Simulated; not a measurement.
# Li2CuO2, a composed functional: a self-consistent calculation at fixed positions

Program: an electronic-structure code (development build), plane waves with its own PAW datasets. The cell is strained, with displaced atoms. It was generated, and needn't be a real material.

## Input

Lengths are in Å, energies in eV and positions fractional. Keys for the starting density, mixing and convergence are left out.

```yaml
crystal:
  lattice:
    - [-0.002209, 2.856863, -0.006811]
    - [3.664603, -0.002825, 0.004]
    - [1.826066, 1.438192, -4.685073]
  atoms:
    - { symbol: Li, position: [0.267031, 0.790444, 0.423766] }
    - { symbol: Li, position: [0.735411, 0.191689, 0.568127] }
    - { symbol: Cu, position: [0.981651, 0.469936, 0.017724], spin: 1.0 }
    - { symbol: O, position: [0.333373, 0.355098, 0.297344] }
    - { symbol: O, position: [0.62897, 0.653366, 0.710211] }
kpoints:
  mp_grid: { grid: [4, 3, 2], shift: [0, 0, 0] }
magnetization:
  spin_polarized: true
scf:
  occupations: { method: gaussian, width: 0.0686 }
hamiltonian:
  pseudopotentials: { kind: paw }
  xc: { exchange: pbesol, correlation: pbesol, exx: { coeff: 0.326 } }
basis:
  ecutwfc: 420
```

## Result

The hybrid ran on the mesh above. Its free energy and density were then corrected to a 7×5×4 mesh, by adding the change that a PBEsol run showed between the two meshes.

- Free energy: -8137.6242 eV per cell, -1627.5248 eV per atom (its zero depends on the PAW datasets)
- Valence electrons: 37
- k-points at the start of the run: 14
- Spin: collinear
- Total spin moment of the cell: about 1.0 μB

Electrons near each atom are the smooth valence density's integral over a sphere (radii in Å: Li 1.40, Cu 1.40, O 0.95). The spheres may overlap, only waves up to 11 Å⁻¹ are summed, and the values aren't ionic charges. The spin moments are the program's own, from other spheres that don't overlap.

| Atom | Electrons | Spin moment, μB |
|---|---|---|
| Li 1 | 3.95 | 0.00 |
| Li 2 | 4.20 | 0.00 |
| Cu 3 | 18.87 | 0.73 |
| O 4 | 5.77 | 0.14 |
| O 5 | 5.72 | 0.15 |

Long-wave Fourier components of the smooth valence density, as its integral over the cell times exp(-iG·r), in electrons:

| h k l | d, Å | Re | Im |
|---|---|---|---|
| 0 0 1 | 4.684 | 9.33 | -1.85 |
| 0 1 0 | 3.415 | -19.6 | -2.62 |
| 0 1 1 | 3.410 | -20.7 | -0.81 |
| 1 0 1 | 2.736 | 7.36 | -0.46 |
| 1 0 0 | 2.729 | 8.27 | 0.98 |
| 0 1 -1 | 2.379 | -7.48 | -3.90 |
| 0 1 2 | 2.374 | -7.71 | -0.27 |
| 0 0 2 | 2.342 | 8.18 | -2.41 |
| 1 -1 0 | 2.255 | -8.57 | 2.15 |
| 1 1 1 | 2.251 | -8.37 | -2.14 |
| 1 0 2 | 2.113 | 20.2 | -0.74 |
| 1 0 -1 | 2.103 | 19.2 | 3.48 |
| 1 -1 1 | 2.036 | -10.7 | 1.81 |
| 1 1 2 | 2.031 | -10.4 | -0.76 |

This state isn't known to be the ground state.
